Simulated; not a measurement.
# Rb3Cl9Mn3, PBE: a self-consistent calculation at fixed positions

Program: an electronic-structure code (development build), plane waves with its own PAW datasets. The cell is a known structure type with other elements put in, then strained and with its atoms displaced. It was generated, and needn't be a real material.

## Input

Lengths are in Å, energies in eV and positions fractional. Keys for the starting density, mixing and convergence are left out.

```yaml
crystal:
  lattice:
    - [3.537322, 6.062859, 0.018583]
    - [-3.70446, 6.159356, -0.020387]
    - [0.10439, -4.075373, 8.562025]
  atoms:
    - { symbol: Rb, position: [0.172711, 0.238726, 0.676256] }
    - { symbol: Rb, position: [0.775914, 0.799188, 0.357405] }
    - { symbol: Cl, position: [0.76133, 0.190088, 0.675185] }
    - { symbol: Cl, position: [0.704741, 0.698454, 0.654899] }
    - { symbol: Cl, position: [0.243554, 0.731998, 0.666692] }
    - { symbol: Cl, position: [0.2821, 0.781125, 0.350988] }
    - { symbol: Cl, position: [0.753792, 0.31437, 0.330804] }
    - { symbol: Cl, position: [0.23825, 0.323301, 0.300278] }
    - { symbol: Rb, position: [0.983201, 0.031292, 0.014107] }
    - { symbol: Mn, position: [0.387802, 0.39003, 0.149895] }
    - { symbol: Mn, position: [0.617506, 0.671522, 0.871757] }
    - { symbol: Mn, position: [0.51842, 0.500563, 0.521258] }
    - { symbol: Cl, position: [0.468576, 0.503233, 0.00953] }
    - { symbol: Cl, position: [0.025911, 0.524548, 0.022294] }
    - { symbol: Cl, position: [0.519376, 0.013172, 0.993374] }
kpoints:
  mp_grid: { grid: [3, 3, 2], shift: [0.0, 0.5, 0.5] }
magnetization:
  spin_polarized: false
scf:
  occupations: { method: fermi_dirac }
  lower_state_search: "off"
hamiltonian:
  pseudopotentials: { kind: paw }
  xc: pbe
basis:
  ecutwfc: 420
```

## Result

- Free energy: -31227.4829 eV per cell, -2081.8322 eV per atom (its zero depends on the PAW datasets)
- Energy extrapolated to zero smearing: -31227.1250 eV per cell
- Valence electrons: 135
- k-points at the start of the run: 9
- Spin: not polarised

Electrons near each atom are the smooth valence density's integral over a sphere (radii in Å: Rb 1.40, Cl 1.28, Mn 1.40). The spheres may overlap, only waves up to 11 Å⁻¹ are summed, and the values aren't ionic charges.

| Atom | Electrons |
|---|---|
| Rb 1 | 7.45 |
| Rb 2 | 7.44 |
| Cl 3 | 6.19 |
| Cl 4 | 6.33 |
| Cl 5 | 6.22 |
| Cl 6 | 6.19 |
| Cl 7 | 6.23 |
| Cl 8 | 6.24 |
| Rb 9 | 7.44 |
| Mn 10 | 14.66 |
| Mn 11 | 14.24 |
| Mn 12 | 14.43 |
| Cl 13 | 6.32 |
| Cl 14 | 6.28 |
| Cl 15 | 6.33 |

Long-wave Fourier components of the smooth valence density, as the integral over the cell of the density times exp(-iG·r), in electrons:

| h k l | d, Å | Re | Im |
|---|---|---|---|
| 0 0 1 | 8.561 | 3.99 | -0.47 |
| 0 1 0 | 6.108 | -30.7 | 3.16 |
| 1 0 0 | 5.999 | -29.4 | 1.80 |
| 1 1 -1 | 5.944 | -37.7 | 7.05 |
| 0 1 -1 | 5.680 | 17.5 | -6.42 |
| 1 0 -1 | 5.531 | 13.1 | -2.72 |
| 1 1 0 | 5.517 | 13.4 | -1.62 |
| 0 1 1 | 4.476 | -9.47 | 3.33 |
| 1 0 1 | 4.465 | -11.9 | -3.10 |
| 1 1 -2 | 4.426 | -7.24 | 8.51 |
| 0 0 2 | 4.280 | 7.69 | -5.27 |
| 0 1 -2 | 4.001 | 14.8 | -0.94 |
| 1 1 1 | 3.932 | 9.63 | 3.78 |
| 1 0 -2 | 3.926 | 7.96 | 5.34 |

This state isn't known to be the ground state. Spin polarisation was switched off, and a magnetic state may lie much lower.
